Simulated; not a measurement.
# Rh3B2Nd, PBE +U: a self-consistent calculation at fixed positions

Program: an electronic-structure code (development build), plane waves with its own PAW datasets. The cell matches entry 1510784 of the Crystallography Open Database, at 1.000 times its volume per atom.

## Input

Lengths are in Å, energies in eV and positions fractional. Keys for the starting density, mixing and convergence are left out.

```yaml
crystal:
  lattice:
    - [5.44204902, 0.0, 0.0]
    - [-2.72102451, 4.71295642, 0.0]
    - [0.0, 0.0, 3.11745523]
  atoms:
    - { symbol: Rh, position: [0.5, 0.0, 0.5], spin: 1.0 }
    - { symbol: Rh, position: [0.5, 0.5, 0.5], spin: -1.0 }
    - { symbol: Rh, position: [0.0, 0.5, 0.5], spin: 1.0 }
    - { symbol: B, position: [0.3333, 0.6667, 0.0] }
    - { symbol: B, position: [0.6666, 0.3333, 0.0] }
    - { symbol: Nd, position: [0.0, 0.0, 0.0], spin: -3.0 }
kpoints:
  mp_grid: { grid: [4, 4, 6], shift: [0.0, 0.0, 0.5] }
magnetization:
  spin_polarized: true
scf:
  occupations: { method: fermi_dirac }
hamiltonian:
  pseudopotentials: { kind: paw }
  xc: pbe
  hubbard:
    projectors: all-electron-ortho-atomic
    sites: [{ species: Nd, l: f, u: 5.11, j: 0.7 }]
basis:
  ecutwfc: 420
```

## Result

- Free energy: -26855.7821 eV per cell, -4475.9637 eV per atom (its zero depends on the PAW datasets)
- Energy extrapolated to zero smearing: -26855.7359 eV per cell
- Valence electrons: 71
- k-points at the start of the run: 48 (the crystal's symmetry wasn't imposed)
- Spin: collinear
- Total spin moment of the cell: about -3.1 μB

Electrons near each atom are the smooth valence density's integral over a sphere (radii in Å: Rh 1.40, B 1.15, Nd 1.40). The spheres may overlap, only waves up to 11 Å⁻¹ are summed, and the values aren't ionic charges. The spin moments are the program's own, from other spheres that don't overlap.

| Atom | Electrons | Spin moment, μB |
|---|---|---|
| Rh 1 | 16.64 | 0.01 |
| Rh 2 | 16.64 | 0.01 |
| Rh 3 | 16.64 | 0.01 |
| B 4 | 3.00 | 0.00 |
| B 5 | 3.00 | 0.00 |
| Nd 6 | 11.60 | -3.07 |

Eigenvalues of the Hubbard occupation matrices (spin up; spin down):

- Nd 6 4f: 0.01 0.01 0.01 0.01 0.01 0.01 0.01; 0.01 0.01 0.01 0.02 0.99 1.00 1.00

Long-wave Fourier components of the smooth valence density, as its integral over the cell times exp(-iG·r), in electrons:

| h k l | d, Å | Re | Im |
|---|---|---|---|
| 0 1 0 | 4.713 | -6.20 | 0.00 |
| 1 0 0 | 4.713 | -6.20 | 0.00 |
| 1 -1 0 | 4.713 | -6.20 | 0.00 |
| 0 0 1 | 3.118 | -23.4 | 0.00 |
| 1 1 0 | 2.721 | -2.01 | 0.00 |
| 1 -2 0 | 2.721 | -2.01 | 0.00 |
| 2 -1 0 | 2.721 | -2.01 | 0.00 |
| 0 1 1 | 2.600 | 13.6 | 0.00 |
| 0 1 -1 | 2.600 | 13.6 | 0.00 |
| 1 0 1 | 2.600 | 13.6 | 0.00 |
| 1 0 -1 | 2.600 | 13.6 | 0.00 |
| 1 -1 1 | 2.600 | 13.6 | 0.00 |
| 1 -1 -1 | 2.600 | 13.6 | 0.00 |
| 0 2 0 | 2.357 | 28.6 | 0.00 |

This state isn't known to be the ground state. An open f shell has many self-consistent states, and a run often ends in a higher one.
